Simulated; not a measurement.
# Ca2Pd2, PBEsol +U: a self-consistent calculation at fixed positions

Program: an electronic-structure code (development build), plane waves with its own PAW datasets. The cell is a known structure type with other elements put in, at an estimated volume. It was generated, and needn't be a real material.

## Input

Lengths are in Å, energies in eV and positions fractional. Keys for the starting density, mixing and convergence are left out.

```yaml
crystal:
  lattice:
    - [3.08633314, 0.0, 4.78110085]
    - [-1.54316607, 2.67284611, 0.0]
    - [3.08633314, 0.0, -4.78110085]
  atoms:
    - { symbol: Ca, position: [0.41665, 0.6667, 0.91665] }
    - { symbol: Ca, position: [0.91665, 0.6667, 0.41665] }
    - { symbol: Pd, position: [0.0, 0.0, 0.0], spin: 1, spin_axis: [0.86611, 0.08781, -0.49208] }
    - { symbol: Pd, position: [0.5, 0.0, 0.5], spin: 1, spin_axis: [-0.17156, -0.93539, 0.30921] }
kpoints:
  mp_grid: { grid: [4, 7, 4], shift: [0.0, 0.0, 0.0] }
magnetization:
  noncollinear: true
  spin_orbit: false
scf:
  occupations: { method: fermi_dirac }
hamiltonian:
  pseudopotentials: { kind: paw }
  xc: pbesol
  hubbard:
    projectors: all-electron-ortho-atomic
    sites: [{ species: Pd, l: d, u_eff: 3.9 }]
basis:
  ecutwfc: 420
```

## Result

- Free energy: -17400.1796 eV per cell, -4350.0449 eV per atom (its zero depends on the PAW datasets)
- Energy extrapolated to zero smearing: -17400.1372 eV per cell
- Valence electrons: 56
- k-points at the start of the run: 112
- Spin: spinor wavefunctions, with every site's spin moment under 0.01 μB

Electrons near each atom are the smooth valence density's integral over a sphere (radii in Å: Ca 1.40, Pd 1.40). The spheres may overlap, only waves up to 11 Å⁻¹ are summed, and the values aren't ionic charges.

| Atom | Electrons |
|---|---|
| Ca 1 | 8.69 |
| Ca 2 | 8.69 |
| Pd 3 | 17.24 |
| Pd 4 | 17.24 |

Eigenvalues of the Hubbard occupation matrices (spin and orbital together):

- Pd 3 4d: 0.96 0.96 0.98 0.98 0.98 0.98 0.98 0.98 0.98 0.98
- Pd 4 4d: 0.96 0.96 0.98 0.98 0.98 0.98 0.98 0.98 0.98 0.98

Long-wave Fourier components of the smooth valence density, as its integral over the cell times exp(-iG·r), in electrons:

| h k l | d, Å | Re | Im |
|---|---|---|---|
| 1 0 -1 | 4.781 | 15.2 | 0.00 |
| 0 1 0 | 2.673 | 16.0 | 8.77 |
| 1 0 1 | 2.673 | 16.0 | -8.78 |
| 1 -1 1 | 2.673 | 16.0 | 8.76 |
| 2 0 -2 | 2.391 | 27.6 | 0.00 |
| 1 1 -1 | 2.333 | 22.6 | -7.63 |
| 1 -1 -1 | 2.333 | 22.6 | 7.63 |
| 0 0 2 | 2.333 | 22.6 | 7.64 |
| 2 0 0 | 2.333 | 22.6 | 7.64 |
| 0 1 -2 | 2.333 | 22.6 | 7.62 |
| 2 -1 0 | 2.333 | 22.6 | -7.62 |
| 2 -1 -2 | 1.782 | 9.26 | -5.18 |
| 2 1 -2 | 1.782 | 9.26 | 5.18 |
| 1 0 -3 | 1.782 | 9.26 | 5.18 |

This state isn't known to be the ground state.
